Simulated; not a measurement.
# Cl8VLi6Zn2Cr4Se8, a composed functional: a self-consistent calculation at fixed positions

Program: an electronic-structure code (development build), plane waves with its own PAW datasets. The cell is a stack of two films. It was generated, and needn't be a real material.

## Input

Lengths are in Å, energies in eV and positions fractional. Keys for the starting density, mixing and convergence are left out.

```yaml
crystal:
  lattice:
    - [7.46023, -0.036884, -0.035376]
    - [-3.698172, -6.453309, 0.018845]
    - [-0.061159, -0.002311, 12.821342]
  atoms:
    - { symbol: Cl, position: [0.325075, 0.535006, 0.290561] }
    - { symbol: Cl, position: [0.657753, 0.211891, 0.053245] }
    - { symbol: V, position: [0.985985, 0.869627, 0.173028] }
    - { symbol: Li, position: [0.988522, 0.370843, 0.176358] }
    - { symbol: Li, position: [0.48222, 0.367358, 0.174132] }
    - { symbol: Li, position: [0.657433, 0.708857, 0.402386] }
    - { symbol: Li, position: [0.160192, 0.707345, 0.407083] }
    - { symbol: Li, position: [0.157366, 0.205565, 0.400783] }
    - { symbol: Li, position: [0.494723, 0.874461, 0.177915] }
    - { symbol: Cl, position: [0.318952, 0.034027, 0.284587] }
    - { symbol: Cl, position: [0.14989, 0.701428, 0.064855] }
    - { symbol: Cl, position: [0.660514, 0.708464, 0.056617] }
    - { symbol: Cl, position: [0.827323, 0.037093, 0.286057] }
    - { symbol: Cl, position: [0.825754, 0.544958, 0.287277] }
    - { symbol: Cl, position: [0.149249, 0.202815, 0.062725] }
    - { symbol: Zn, position: [0.705799, 0.468093, 0.508559] }
    - { symbol: Zn, position: [0.044479, 0.135332, 0.629779] }
    - { symbol: Cr, position: [0.538622, 0.130943, 0.810891] }
    - { symbol: Cr, position: [0.546519, 0.638954, 0.812782] }
    - { symbol: Cr, position: [0.376669, 0.792007, 0.56837] }
    - { symbol: Cr, position: [0.03868, 0.637816, 0.807653] }
    - { symbol: Se, position: [0.2184, 0.490021, 0.692991] }
    - { symbol: Se, position: [0.866879, 0.316827, 0.927412] }
    - { symbol: Se, position: [0.376322, 0.80149, 0.916674] }
    - { symbol: Se, position: [0.398069, 0.309553, 0.925517] }
    - { symbol: Se, position: [0.224852, 0.953134, 0.695787] }
    - { symbol: Se, position: [0.861939, 0.77027, 0.924828] }
    - { symbol: Se, position: [0.677619, 0.950921, 0.695856] }
    - { symbol: Se, position: [0.709032, 0.468207, 0.699328] }
kpoints:
  mp_grid: { grid: [3, 3, 2], shift: [0.5, 0.5, 0.0] }
magnetization:
  spin_polarized: false
scf:
  occupations: { method: methfessel_paxton, width: 0.0574 }
  lower_state_search: "off"
hamiltonian:
  pseudopotentials: { kind: paw }
  xc:
    exchange: { pbe: { weight: 1.0, kappa: 0.693, mu: 0.1855 } }
    correlation: lyp
basis:
  ecutwfc: 420
```

## Result

- Free energy: -76384.8426 eV per cell, -2633.9601 eV per atom (its zero depends on the PAW datasets)
- Energy extrapolated to zero smearing: -76384.8404 eV per cell
- Valence electrons: 295
- k-points at the start of the run: 10
- Spin: not polarised

Electrons near each atom are the smooth valence density's integral over a sphere (radii in Å: Cl 1.28, V 1.40, Li 1.40, Zn 1.40, Cr 1.40, Se 1.40). The spheres may overlap, only waves up to 11 Å⁻¹ are summed, and the values aren't ionic charges.

| Atom | Electrons |
|---|---|
| Cl 1 | 6.23 |
| Cl 2 | 6.37 |
| V 3 | 11.84 |
| Li 4 | 2.61 |
| Li 5 | 2.59 |
| Li 6 | 2.60 |
| Li 7 | 2.58 |
| Li 8 | 2.44 |
| Li 9 | 2.56 |
| Cl 10 | 6.23 |
| Cl 11 | 6.29 |
| Cl 12 | 6.36 |
| Cl 13 | 6.24 |
| Cl 14 | 6.23 |
| Cl 15 | 6.26 |
| Zn 16 | 11.05 |
| Zn 17 | 11.19 |
| Cr 18 | 13.30 |
| Cr 19 | 13.30 |
| Cr 20 | 13.07 |
| Cr 21 | 13.32 |
| Se 22 | 15.06 |
| Se 23 | 15.14 |
| Se 24 | 15.11 |
| Se 25 | 15.00 |
| Se 26 | 15.08 |
| Se 27 | 15.15 |
| Se 28 | 15.07 |
| Se 29 | 15.08 |

Long-wave Fourier components of the smooth valence density, as its integral over the cell times exp(-iG·r), in electrons:

| h k l | d, Å | Re | Im |
|---|---|---|---|
| 0 0 1 | 12.821 | 39.2 | 80.8 |
| 1 0 0 | 6.491 | -10.2 | 2.66 |
| 0 1 0 | 6.471 | -8.23 | 27.3 |
| 1 -1 0 | 6.436 | -8.81 | -16.0 |
| 0 0 2 | 6.410 | -33.4 | 1.53 |
| 1 0 -1 | 5.810 | 0.48 | 30.5 |
| 0 1 1 | 5.778 | -7.24 | -8.67 |
| 0 1 -1 | 5.776 | 6.06 | 9.04 |
| 1 0 1 | 5.772 | 3.30 | -15.3 |
| 1 -1 -1 | 5.771 | 2.71 | 11.5 |
| 1 -1 1 | 5.732 | -1.68 | -30.7 |
| 1 0 -2 | 4.580 | 8.93 | 23.1 |
| 1 -1 -2 | 4.561 | -10.4 | 8.84 |
| 0 1 2 | 4.555 | -10.9 | -28.6 |

This state isn't known to be the ground state.
